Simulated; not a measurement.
# Sc3Ge4Mg2, PBE: a self-consistent calculation at fixed positions

Program: an electronic-structure code (development build), plane waves with its own PAW datasets. The cell is a crystal's, with a point defect. It was generated, and needn't be a real material.

## Input

Lengths are in Å, energies in eV and positions fractional. Keys for the starting density, mixing and convergence are left out.

```yaml
crystal:
  lattice:
    - [7.097215, -0.144146, 0.073423]
    - [-0.144146, 7.073383, 0.00733]
    - [0.040176, 0.004011, 3.749112]
  atoms:
    - { symbol: Sc, position: [0.375709, 0.190787, 0.465846] }
    - { symbol: Sc, position: [0.832005, 0.299999, 0.468316] }
    - { symbol: Sc, position: [0.682049, 0.836276, 0.537111] }
    - { symbol: Ge, position: [0.376242, 0.886514, 0.971254] }
    - { symbol: Ge, position: [0.146786, 0.392407, 0.029269] }
    - { symbol: Ge, position: [0.619458, 0.101778, 0.898359] }
    - { symbol: Ge, position: [0.89062, 0.635851, 0.074728] }
    - { symbol: Mg, position: [0.98251, 0.979913, 0.020752] }
    - { symbol: Mg, position: [0.470971, 0.481752, 0.010945] }
kpoints:
  mp_grid: { grid: [3, 3, 5], shift: [0.5, 0.0, 0.0] }
magnetization:
  spin_polarized: false
scf:
  occupations: { method: fermi_dirac }
  lower_state_search: "off"
hamiltonian:
  pseudopotentials: { kind: paw }
  xc: pbe
basis:
  ecutwfc: 420
```

## Result

- Free energy: -27436.3337 eV per cell, -3048.4815 eV per atom (its zero depends on the PAW datasets)
- Energy extrapolated to zero smearing: -27436.2325 eV per cell
- Valence electrons: 109
- k-points at the start of the run: 23
- Spin: not polarised

Electrons near each atom are the smooth valence density's integral over a sphere (radii in Å: Sc 1.40, Ge 1.40, Mg 1.40). The spheres may overlap, only waves up to 11 Å⁻¹ are summed, and the values aren't ionic charges.

| Atom | Electrons |
|---|---|
| Sc 1 | 9.71 |
| Sc 2 | 9.55 |
| Sc 3 | 9.74 |
| Ge 4 | 13.07 |
| Ge 5 | 13.00 |
| Ge 6 | 13.55 |
| Ge 7 | 12.96 |
| Mg 8 | 9.04 |
| Mg 9 | 9.09 |

Long-wave Fourier components of the smooth valence density, as its integral over the cell times exp(-iG·r), in electrons:

| h k l | d, Å | Re | Im |
|---|---|---|---|
| 1 0 0 | 7.092 | -6.94 | 7.45 |
| 0 1 0 | 7.069 | 7.13 | -7.46 |
| 1 -1 0 | 5.112 | -7.17 | 1.94 |
| 1 1 0 | 4.908 | -20.8 | 7.45 |
| 0 0 1 | 3.748 | 33.2 | -1.34 |
| 2 0 0 | 3.546 | 6.22 | 12.5 |
| 0 2 0 | 3.534 | 5.71 | 9.49 |
| 1 0 1 | 3.343 | 1.39 | -22.8 |
| 0 1 1 | 3.316 | -2.66 | 20.3 |
| 0 1 -1 | 3.308 | -4.21 | -1.95 |
| 1 0 -1 | 3.285 | 6.84 | -0.05 |
| 2 -1 0 | 3.222 | 10.8 | -4.68 |
| 1 -2 0 | 3.216 | -16.8 | -7.22 |
| 2 1 0 | 3.119 | -9.35 | 0.07 |

This state isn't known to be the ground state.
